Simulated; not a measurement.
# Se4Ge4, r2SCAN: a self-consistent calculation at fixed positions

Program: an electronic-structure code (development build), plane waves with its own PAW datasets. The cell is a known structure type with other elements put in, at an estimated volume, with no exact symmetry. It was generated, and needn't be a real material.

## Input

Lengths are in Å, energies in eV and positions fractional. Keys for the starting density, mixing and convergence are left out.

```yaml
crystal:
  lattice:
    - [10.9885435, -0.06446464, -0.33883683]
    - [-0.02242562, 3.77082216, 0.03263202]
    - [-0.13898153, 0.03847582, 4.33910582]
  atoms:
    - { symbol: Se, position: [0.848945, 0.219614, 0.486128] }
    - { symbol: Se, position: [0.647029, 0.750231, 0.981618] }
    - { symbol: Se, position: [0.353937, 0.256009, 0.011639] }
    - { symbol: Se, position: [0.155683, 0.743537, 0.492406] }
    - { symbol: Ge, position: [0.126961, 0.244735, 0.12986] }
    - { symbol: Ge, position: [0.388264, 0.746961, 0.6364] }
    - { symbol: Ge, position: [0.625252, 0.245206, 0.383452] }
    - { symbol: Ge, position: [0.880818, 0.759053, 0.871522] }
kpoints:
  mp_grid: { grid: [2, 5, 4], shift: [0.5, 0.0, 0.5] }
magnetization:
  spin_polarized: false
scf:
  occupations: { method: gaussian, width: 0.0222 }
  lower_state_search: "off"
hamiltonian:
  pseudopotentials: { kind: paw }
  xc: r2scan
basis:
  ecutwfc: 500
```

## Result

- Free energy: -39125.3434 eV per cell, -4890.6679 eV per atom (its zero depends on the PAW datasets)
- Energy extrapolated to zero smearing: -39125.3434 eV per cell
- Valence electrons: 120
- k-points at the start of the run: 20
- Spin: not polarised

Electrons near each atom are the smooth valence density's integral over a sphere (radii in Å: Se 1.40, Ge 1.40). The spheres may overlap, only waves up to 11 Å⁻¹ are summed, and the values aren't ionic charges.

| Atom | Electrons |
|---|---|
| Se 1 | 15.13 |
| Se 2 | 15.09 |
| Se 3 | 15.12 |
| Se 4 | 15.14 |
| Ge 5 | 12.76 |
| Ge 6 | 12.69 |
| Ge 7 | 12.71 |
| Ge 8 | 12.69 |

Long-wave Fourier components of the smooth valence density, as the integral over the cell of the density times exp(-iG·r), in electrons:

| h k l | d, Å | Re | Im |
|---|---|---|---|
| 1 0 0 | 10.972 | -1.60 | 0.17 |
| 2 0 0 | 5.486 | -14.6 | 0.11 |
| 0 0 1 | 4.332 | -0.26 | -0.29 |
| 1 0 -1 | 4.119 | -5.47 | 1.11 |
| 1 0 1 | 3.946 | -9.42 | -3.31 |
| 0 1 0 | 3.770 | 2.47 | 0.20 |
| 3 0 0 | 3.657 | -2.40 | 0.21 |
| 1 -1 0 | 3.578 | 1.91 | 3.52 |
| 1 1 0 | 3.554 | 1.90 | 2.76 |
| 2 0 -1 | 3.509 | 28.2 | -1.54 |
| 2 0 1 | 3.301 | -25.1 | 3.26 |
| 2 -1 0 | 3.123 | -3.59 | -0.05 |
| 2 1 0 | 3.091 | 2.71 | 3.53 |
| 3 0 -1 | 2.885 | 23.4 | -1.78 |

This state isn't known to be the ground state.
